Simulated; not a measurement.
# Ba2Al2Ge2H2, r2SCAN: a self-consistent calculation at fixed positions

Program: an electronic-structure code (development build), plane waves with its own PAW datasets. The cell is a known structure type with other elements put in, at an estimated volume, with no exact symmetry. It was generated, and needn't be a real material.

## Input

Lengths are in Å, energies in eV and positions fractional. Keys for the starting density, mixing and convergence are left out.

```yaml
crystal:
  lattice:
    - [2.14487357, 3.71579717, -5.06748601]
    - [-2.26997284, 3.96158509, 0.12520388]
    - [2.05148962, 4.00900523, 5.24010597]
  atoms:
    - { symbol: Ba, position: [0.006864, 0.991273, 0.996866] }
    - { symbol: Ba, position: [0.512523, 0.971218, 0.519015] }
    - { symbol: Al, position: [0.064726, 0.6748, 0.601715] }
    - { symbol: Al, position: [0.57512, 0.667994, 0.109378] }
    - { symbol: Ge, position: [0.430899, 0.371532, 0.881852] }
    - { symbol: Ge, position: [0.944922, 0.315897, 0.398047] }
    - { symbol: H, position: [0.391716, 0.658735, 0.271926] }
    - { symbol: H, position: [0.894173, 0.652497, 0.772214] }
kpoints:
  mp_grid: { grid: [3, 5, 3], shift: [0.0, 0.0, 0.5] }
magnetization:
  spin_polarized: false
scf:
  occupations: { method: cold, width: 0.0869 }
  lower_state_search: "off"
hamiltonian:
  pseudopotentials: { kind: paw }
  xc: r2scan
basis:
  ecutwfc: 500
```

## Result

- Free energy: -21652.0965 eV per cell, -2706.5121 eV per atom (its zero depends on the PAW datasets)
- Energy extrapolated to zero smearing: -21652.0965 eV per cell
- Valence electrons: 56
- k-points at the start of the run: 23
- Spin: not polarised

Electrons near each atom are the smooth valence density's integral over a sphere (radii in Å: Ba 1.40, Al 1.40, Ge 1.40, H 0.66). The spheres may overlap, only waves up to 11 Å⁻¹ are summed, and the values aren't ionic charges.

| Atom | Electrons |
|---|---|
| Ba 1 | 7.37 |
| Ba 2 | 7.40 |
| Al 3 | 2.14 |
| Al 4 | 2.05 |
| Ge 5 | 13.01 |
| Ge 6 | 13.03 |
| H 7 | 0.68 |
| H 8 | 0.70 |

Long-wave Fourier components of the smooth valence density, as its integral over the cell times exp(-iG·r), in electrons:

| h k l | d, Å | Re | Im |
|---|---|---|---|
| 0 0 1 | 6.088 | -0.83 | 1.95 |
| 1 0 0 | 6.016 | 0.48 | -0.68 |
| 1 0 -1 | 5.147 | -12.1 | 5.07 |
| 0 1 1 | 4.260 | -2.84 | -0.25 |
| 1 1 0 | 4.085 | 2.91 | -1.09 |
| 1 1 1 | 3.905 | -2.48 | 16.4 |
| 0 1 0 | 3.883 | -4.32 | -13.8 |
| 1 0 1 | 3.740 | -2.57 | -17.1 |
| 0 1 2 | 3.196 | 23.5 | -14.7 |
| 1 -1 -1 | 3.164 | 11.8 | -19.1 |
| 1 0 -2 | 3.134 | 1.00 | -0.25 |
| 2 0 -1 | 3.104 | -0.11 | 0.40 |
| 0 0 2 | 3.044 | 9.23 | 17.9 |
| 1 1 -1 | 3.040 | 22.8 | 13.6 |

This state isn't known to be the ground state.
